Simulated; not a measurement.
# Re2IrZr, PBE: a self-consistent calculation at fixed positions

Program: an electronic-structure code (development build), plane waves with its own PAW datasets. The cell is a known structure type with other elements put in, then strained and with its atoms displaced. It was generated, and needn't be a real material.

## Input

Lengths are in Å, energies in eV and positions fractional. Keys for the starting density, mixing and convergence are left out.

```yaml
crystal:
  lattice:
    - [0.0849, 3.070287, 3.125854]
    - [3.232955, 0.054179, 3.156575]
    - [3.287858, 3.155912, -0.000725]
  atoms:
    - { symbol: Re, position: [0.299161, 0.231348, 0.258103] }
    - { symbol: Re, position: [0.766831, 0.726481, 0.72247] }
    - { symbol: Ir, position: [0.980205, 0.037767, 0.984352] }
    - { symbol: Zr, position: [0.454205, 0.455177, 0.572434] }
kpoints:
  mp_grid: { grid: [5, 5, 5], shift: [0.5, 0.5, 0.5] }
magnetization:
  spin_polarized: false
scf:
  occupations: { method: fermi_dirac }
  lower_state_search: "off"
hamiltonian:
  pseudopotentials: { kind: paw }
  xc: pbe
basis:
  ecutwfc: 420
```

## Result

- Free energy: -37853.1564 eV per cell, -9463.2891 eV per atom (its zero depends on the PAW datasets)
- Energy extrapolated to zero smearing: -37853.0757 eV per cell
- Valence electrons: 59
- k-points at the start of the run: 63
- Spin: not polarised

Electrons near each atom are the smooth valence density's integral over a sphere (radii in Å: Re 1.40, Ir 1.40, Zr 1.40). The spheres may overlap, only waves up to 11 Å⁻¹ are summed, and the values aren't ionic charges.

| Atom | Electrons |
|---|---|
| Re 1 | 13.94 |
| Re 2 | 13.96 |
| Ir 3 | 16.32 |
| Zr 4 | 10.82 |

Long-wave Fourier components of the smooth valence density, as its integral over the cell times exp(-iG·r), in electrons:

| h k l | d, Å | Re | Im |
|---|---|---|---|
| 0 0 1 | 3.688 | 2.82 | 4.33 |
| 1 1 1 | 3.686 | 8.96 | -1.09 |
| 0 1 0 | 3.603 | 3.98 | -4.79 |
| 1 0 0 | 3.556 | 2.57 | -0.24 |
| 0 1 1 | 3.215 | -0.33 | -6.05 |
| 1 1 0 | 3.141 | -1.50 | 3.59 |
| 1 0 1 | 3.084 | -0.33 | 3.69 |
| 1 1 2 | 2.277 | 21.4 | -0.23 |
| 1 2 1 | 2.258 | 21.2 | 1.09 |
| 1 0 -1 | 2.236 | 20.4 | -0.13 |
| 0 1 -1 | 2.212 | 19.9 | 1.11 |
| 2 1 1 | 2.189 | 19.7 | -0.05 |
| 1 -1 0 | 2.178 | 19.7 | -1.18 |
| 1 2 2 | 1.955 | -0.65 | -1.18 |

This state isn't known to be the ground state.
